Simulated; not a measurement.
# Br6Ni2Cs2, RPBE: a self-consistent calculation at fixed positions

Program: an electronic-structure code (development build), plane waves with its own PAW datasets. The cell is a known structure type with other elements put in, at an estimated volume. It was generated, and needn't be a real material.

## Input

Lengths are in Å, energies in eV and positions fractional. Keys for the starting density, mixing and convergence are left out.

```yaml
crystal:
  lattice:
    - [3.81887959, 6.61449175, 0.0]
    - [-3.81887959, 6.61449175, 0.0]
    - [0.0, 0.0, 6.54866293]
  atoms:
    - { symbol: Br, position: [0.1614, 0.6772, 0.2715] }
    - { symbol: Br, position: [0.3228, 0.8386, 0.7715] }
    - { symbol: Br, position: [0.1614, 0.1614, 0.2715] }
    - { symbol: Br, position: [0.8386, 0.3228, 0.7715] }
    - { symbol: Br, position: [0.6772, 0.1614, 0.2715] }
    - { symbol: Br, position: [0.8386, 0.8386, 0.7715] }
    - { symbol: Ni, position: [0.0, 0.0, 0.9954] }
    - { symbol: Ni, position: [0.0, 0.0, 0.4954] }
    - { symbol: Cs, position: [0.3333, 0.3334, 0.75] }
    - { symbol: Cs, position: [0.6666, 0.6667, 0.25] }
  symmetry: { detect: false, time_reversal: true }
kpoints:
  mp_grid: { grid: [3, 3, 3], shift: [0.0, 0.0, 0.5] }
magnetization:
  spin_polarized: true
scf:
  occupations: { method: fermi_dirac, width: 0.0392 }
  lower_state_search: "off"
hamiltonian:
  pseudopotentials: { kind: paw }
  xc: rpbe
basis:
  ecutwfc: 420
```

## Result

- Free energy: -39796.6686 eV per cell, -3979.6669 eV per atom (its zero depends on the PAW datasets)
- Energy extrapolated to zero smearing: -39796.6686 eV per cell
- Valence electrons: 96
- k-points at the start of the run: 14
- Spin: collinear
- Total spin moment of the cell: about 0.0 μB

Electrons near each atom are the smooth valence density's integral over a sphere (radii in Å: Br 1.40, Ni 1.38, Cs 1.40). The spheres may overlap, only waves up to 11 Å⁻¹ are summed, and the values aren't ionic charges. The spin moments are the program's own, from other spheres that don't overlap.

| Atom | Electrons | Spin moment, μB |
|---|---|---|
| Br 1 | 6.07 | 0.02 |
| Br 2 | 6.07 | -0.02 |
| Br 3 | 6.07 | 0.02 |
| Br 4 | 6.07 | -0.02 |
| Br 5 | 6.07 | 0.02 |
| Br 6 | 6.07 | -0.02 |
| Ni 7 | 16.99 | -1.46 |
| Ni 8 | 16.99 | 1.46 |
| Cs 9 | 6.70 | 0.00 |
| Cs 10 | 6.70 | 0.00 |

Long-wave Fourier components of the smooth valence density, as the integral over the cell of the density times exp(-iG·r), in electrons:

| h k l | d, Å | Re | Im |
|---|---|---|---|
| 0 1 0 | 6.614 | 33.8 | 0.00 |
| 1 0 0 | 6.614 | 33.8 | 0.00 |
| 1 1 0 | 6.614 | 33.8 | 0.00 |
| 0 1 1 | 4.654 | 1.66 | 1.08 |
| 0 1 -1 | 4.654 | -1.66 | 1.08 |
| 1 0 1 | 4.654 | 1.66 | 1.08 |
| 1 0 -1 | 4.654 | -1.66 | 1.08 |
| 1 1 1 | 4.654 | -1.67 | -1.08 |
| 1 1 -1 | 4.654 | 1.67 | -1.08 |
| 1 -1 0 | 3.819 | 30.1 | 0.01 |
| 1 2 0 | 3.819 | 30.1 | 0.00 |
| 2 1 0 | 3.819 | 30.1 | 0.00 |
| 0 2 0 | 3.307 | 14.4 | 0.00 |
| 2 0 0 | 3.307 | 14.4 | 0.00 |

This state isn't known to be the ground state.
